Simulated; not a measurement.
# YSnNi, r2SCAN: a self-consistent calculation at fixed positions

Program: an electronic-structure code (development build), plane waves with its own PAW datasets. The cell is a known structure type with other elements put in, at an estimated volume. It was generated, and needn't be a real material.

## Input

Lengths are in Å, energies in eV and positions fractional. Keys for the starting density, mixing and convergence are left out.

```yaml
crystal:
  lattice:
    - [0.0, 3.147139, 3.147139]
    - [3.147139, 0.0, 3.147139]
    - [3.147139, 3.147139, 0.0]
  atoms:
    - { symbol: "Y", position: [0.5, 0.5, 0.5] }
    - { symbol: Sn, position: [0.0, 0.0, 0.0] }
    - { symbol: Ni, position: [0.25, 0.25, 0.25] }
kpoints:
  mp_grid: { grid: [5, 5, 5], shift: [0.0, 0.0, 0.0] }
magnetization:
  spin_polarized: false
scf:
  occupations: { method: fermi_dirac }
  lower_state_search: "off"
hamiltonian:
  pseudopotentials: { kind: paw }
  xc: r2scan
basis:
  ecutwfc: 500
```

## Result

- Free energy: -15745.5979 eV per cell, -5248.5326 eV per atom (its zero depends on the PAW datasets)
- Energy extrapolated to zero smearing: -15745.5472 eV per cell
- Valence electrons: 43
- k-points at the start of the run: 10
- Spin: not polarised

Electrons near each atom are the smooth valence density's integral over a sphere (radii in Å: Y 1.40, Sn 1.40, Ni 1.38). The spheres may overlap, only waves up to 11 Å⁻¹ are summed, and the values aren't ionic charges.

| Atom | Electrons |
|---|---|
| Y 1 | 8.99 |
| Sn 2 | 12.46 |
| Ni 3 | 17.84 |

Long-wave Fourier components of the smooth valence density, as the integral over the cell of the density times exp(-iG·r), in electrons:

| h k l | d, Å | Re | Im |
|---|---|---|---|
| 0 0 1 | 3.634 | 3.12 | -14.8 |
| 0 1 0 | 3.634 | 3.12 | -14.8 |
| 1 0 0 | 3.634 | 3.12 | -14.8 |
| 1 1 1 | 3.634 | 3.12 | 14.8 |
| 0 1 1 | 3.147 | 0.05 | 0.00 |
| 1 0 1 | 3.147 | 0.05 | 0.00 |
| 1 1 0 | 3.147 | 0.05 | 0.00 |
| 0 1 -1 | 2.225 | 20.8 | 0.00 |
| 1 0 -1 | 2.225 | 20.8 | 0.00 |
| 1 1 2 | 2.225 | 20.8 | 0.00 |
| 1 2 1 | 2.225 | 20.8 | 0.00 |
| 1 -1 0 | 2.225 | 20.8 | 0.00 |
| 2 1 1 | 2.225 | 20.8 | 0.00 |
| 0 1 2 | 1.898 | 2.26 | 9.95 |

This state isn't known to be the ground state. Spin polarisation was switched off, and a magnetic state may lie much lower.
